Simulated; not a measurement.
# PbTiO3, a composed functional: a self-consistent calculation at fixed positions

Program: an electronic-structure code (development build), plane waves with its own PAW datasets. The cell matches entry 2107523 of the Crystallography Open Database, at 1.030 times its volume per atom.

## Input

Lengths are in Å, energies in eV and positions fractional. Keys for the starting density, mixing and convergence are left out.

```yaml
crystal:
  lattice:
    - [3.95039648, 0.0, 0.0]
    - [0.0, 3.95039648, 0.0]
    - [0.0, 0.0, 4.16509962]
  atoms:
    - { symbol: Pb, position: [0.0, 0.0, 0.0] }
    - { symbol: Ti, position: [0.5, 0.5, 0.5347] }
    - { symbol: O, position: [0.5, 0.5, 0.102] }
    - { symbol: O, position: [0.5, 0.0, 0.605] }
    - { symbol: O, position: [0.0, 0.5, 0.605] }
kpoints:
  mp_grid: { grid: [5, 5, 4], shift: [0.5, 0.5, 0.0] }
magnetization:
  spin_polarized: false
scf:
  occupations: { method: fermi_dirac, width: 0.0209 }
  lower_state_search: "off"
hamiltonian:
  pseudopotentials: { kind: paw }
  xc: { exchange: { b88: 0.3, pbe: 0.7 }, correlation: lda }
basis:
  ecutwfc: 420
```

## Result

- Free energy: -16272.2194 eV per cell, -3254.4439 eV per atom (its zero depends on the PAW datasets)
- Energy extrapolated to zero smearing: -16272.2194 eV per cell
- Valence electrons: 44
- k-points at the start of the run: 18
- Spin: not polarised

Electrons near each atom are the smooth valence density's integral over a sphere (radii in Å: Pb 1.40, Ti 1.40, O 0.95). The spheres may overlap, only waves up to 11 Å⁻¹ are summed, and the values aren't ionic charges.

| Atom | Electrons |
|---|---|
| Pb 1 | 11.81 |
| Ti 2 | 11.82 |
| O 3 | 5.71 |
| O 4 | 5.73 |
| O 5 | 5.73 |

Long-wave Fourier components of the smooth valence density, as its integral over the cell times exp(-iG·r), in electrons:

| h k l | d, Å | Re | Im |
|---|---|---|---|
| 0 0 1 | 4.165 | -3.04 | 5.15 |
| 0 1 0 | 3.950 | -4.37 | 0.00 |
| 1 0 0 | 3.950 | -4.37 | 0.00 |
| 0 1 1 | 2.866 | 10.4 | 1.13 |
| 0 1 -1 | 2.866 | 10.4 | -1.13 |
| 1 0 1 | 2.866 | 10.4 | 1.13 |
| 1 0 -1 | 2.866 | 10.4 | -1.13 |
| 1 1 0 | 2.793 | 9.35 | 0.00 |
| 1 -1 0 | 2.793 | 9.35 | 0.00 |
| 1 1 1 | 2.320 | 8.65 | -5.52 |
| 1 1 -1 | 2.320 | 8.65 | 5.52 |
| 1 -1 1 | 2.320 | 8.65 | -5.52 |
| 1 -1 -1 | 2.320 | 8.65 | 5.52 |
| 0 0 2 | 2.083 | 11.7 | -11.5 |

This state isn't known to be the ground state.
